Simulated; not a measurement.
# Ag2Sb2Nd2, r2SCAN: a self-consistent calculation at fixed positions

Program: an electronic-structure code (development build), plane waves with its own PAW datasets. The cell is a known structure type with other elements put in, then strained and with its atoms displaced. It was generated, and needn't be a real material.

## Input

Lengths are in Å, energies in eV and positions fractional. Keys for the starting density, mixing and convergence are left out.

```yaml
crystal:
  lattice:
    - [2.454937, 4.136624, -0.024043]
    - [-2.371372, 4.088378, -0.012703]
    - [-0.020317, -0.038011, 8.609535]
  atoms:
    - { symbol: Ag, position: [0.012731, 0.992665, 0.991446] }
    - { symbol: Ag, position: [0.005013, 0.990047, 0.498231] }
    - { symbol: Sb, position: [0.343518, 0.306677, 0.754168] }
    - { symbol: Sb, position: [0.672121, 0.66052, 0.248731] }
    - { symbol: Nd, position: [0.31299, 0.324726, 0.265234] }
    - { symbol: Nd, position: [0.667194, 0.67561, 0.749314] }
kpoints:
  mp_grid: { grid: [4, 4, 2], shift: [0.5, 0.5, 0.0] }
magnetization:
  spin_polarized: false
scf:
  occupations: { method: fermi_dirac }
  lower_state_search: standard
hamiltonian:
  pseudopotentials: { kind: paw }
  xc: r2scan
basis:
  ecutwfc: 500
```

## Result

- Free energy: -42891.2097 eV per cell, -7148.5350 eV per atom (its zero depends on the PAW datasets)
- Energy extrapolated to zero smearing: -42890.8727 eV per cell
- Valence electrons: 96
- k-points at the start of the run: 16
- Spin: not polarised

Electrons near each atom are the smooth valence density's integral over a sphere (radii in Å: Ag 1.40, Sb 1.40, Nd 1.40). The spheres may overlap, only waves up to 11 Å⁻¹ are summed, and the values aren't ionic charges.

| Atom | Electrons |
|---|---|
| Ag 1 | 17.91 |
| Ag 2 | 17.95 |
| Sb 3 | 13.41 |
| Sb 4 | 13.40 |
| Nd 5 | 11.69 |
| Nd 6 | 11.71 |

Long-wave Fourier components of the smooth valence density, as its integral over the cell times exp(-iG·r), in electrons:

| h k l | d, Å | Re | Im |
|---|---|---|---|
| 0 0 1 | 8.609 | -0.80 | 0.82 |
| 0 0 2 | 4.305 | -10.6 | 4.13 |
| 1 0 0 | 4.199 | 11.0 | -1.64 |
| 0 1 0 | 4.126 | 12.5 | 0.67 |
| 1 1 0 | 4.112 | 7.55 | -1.36 |
| 1 0 -1 | 3.787 | -3.29 | 1.10 |
| 1 0 1 | 3.761 | 3.43 | -1.40 |
| 1 1 -1 | 3.723 | 4.82 | -1.81 |
| 0 1 -1 | 3.721 | -3.84 | -2.34 |
| 0 1 1 | 3.720 | 4.27 | 2.82 |
| 1 1 1 | 3.698 | -4.23 | -0.91 |
| 1 0 -2 | 3.019 | 38.5 | -2.62 |
| 1 0 2 | 2.993 | 41.8 | -0.62 |
| 1 1 -2 | 2.986 | 44.0 | 0.40 |

This state isn't known to be the ground state.
